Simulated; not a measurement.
# Te2Au2Rb2, PBEsol: a self-consistent calculation at fixed positions

Program: an electronic-structure code (development build), plane waves with its own PAW datasets. The cell is strained, with displaced atoms. It was generated, and needn't be a real material.

## Input

Lengths are in Å, energies in eV and positions fractional. Keys for the starting density, mixing and convergence are left out.

```yaml
crystal:
  lattice:
    - [5.974618, -0.003001, 0.002446]
    - [-0.002567, 5.099863, 0.011747]
    - [0.002969, 0.016667, 7.339875]
  atoms:
    - { symbol: Te, position: [0.245348, 0.990978, 0.304744] }
    - { symbol: Te, position: [0.755846, 0.004948, 0.693653] }
    - { symbol: Au, position: [0.995807, 0.993253, 0.001009] }
    - { symbol: Au, position: [0.507672, 0.001026, 0.004721] }
    - { symbol: Rb, position: [0.267238, 0.492625, 0.69709] }
    - { symbol: Rb, position: [0.727242, 0.502218, 0.292975] }
kpoints:
  mp_grid: { grid: [3, 4, 3], shift: [0.5, 0.0, 0.5] }
magnetization:
  spin_polarized: false
scf:
  occupations: { method: fermi_dirac }
  lower_state_search: "off"
hamiltonian:
  pseudopotentials: { kind: paw }
  xc: pbesol
basis:
  ecutwfc: 420
```

## Result

- Free energy: -46254.7202 eV per cell, -7709.1200 eV per atom (its zero depends on the PAW datasets)
- Energy extrapolated to zero smearing: -46254.7201 eV per cell
- Valence electrons: 88
- k-points at the start of the run: 19
- Spin: not polarised

Electrons near each atom are the smooth valence density's integral over a sphere (radii in Å: Te 1.40, Au 1.40, Rb 1.40). The spheres may overlap, only waves up to 11 Å⁻¹ are summed, and the values aren't ionic charges.

| Atom | Electrons |
|---|---|
| Te 1 | 14.12 |
| Te 2 | 14.12 |
| Au 3 | 17.81 |
| Au 4 | 17.80 |
| Rb 5 | 7.44 |
| Rb 6 | 7.45 |

Long-wave Fourier components of the smooth valence density, as the integral over the cell of the density times exp(-iG·r), in electrons:

| h k l | d, Å | Re | Im |
|---|---|---|---|
| 0 0 1 | 7.340 | 20.5 | -0.82 |
| 1 0 0 | 5.975 | -0.85 | 1.21 |
| 0 1 0 | 5.100 | 44.8 | 0.69 |
| 1 0 1 | 4.635 | -11.7 | 2.07 |
| 1 0 -1 | 4.632 | 12.1 | 0.74 |
| 0 1 1 | 4.197 | 26.0 | 0.05 |
| 0 1 -1 | 4.179 | 23.3 | 0.94 |
| 1 -1 0 | 3.881 | 1.43 | 0.37 |
| 1 1 0 | 3.877 | 2.74 | 1.78 |
| 0 0 2 | 3.670 | 1.71 | -1.70 |
| 1 -1 -1 | 3.435 | 28.3 | -0.66 |
| 1 1 1 | 3.434 | -29.5 | 1.02 |
| 1 -1 1 | 3.427 | -29.0 | 0.55 |
| 1 1 -1 | 3.422 | 27.8 | 1.40 |

This state isn't known to be the ground state.
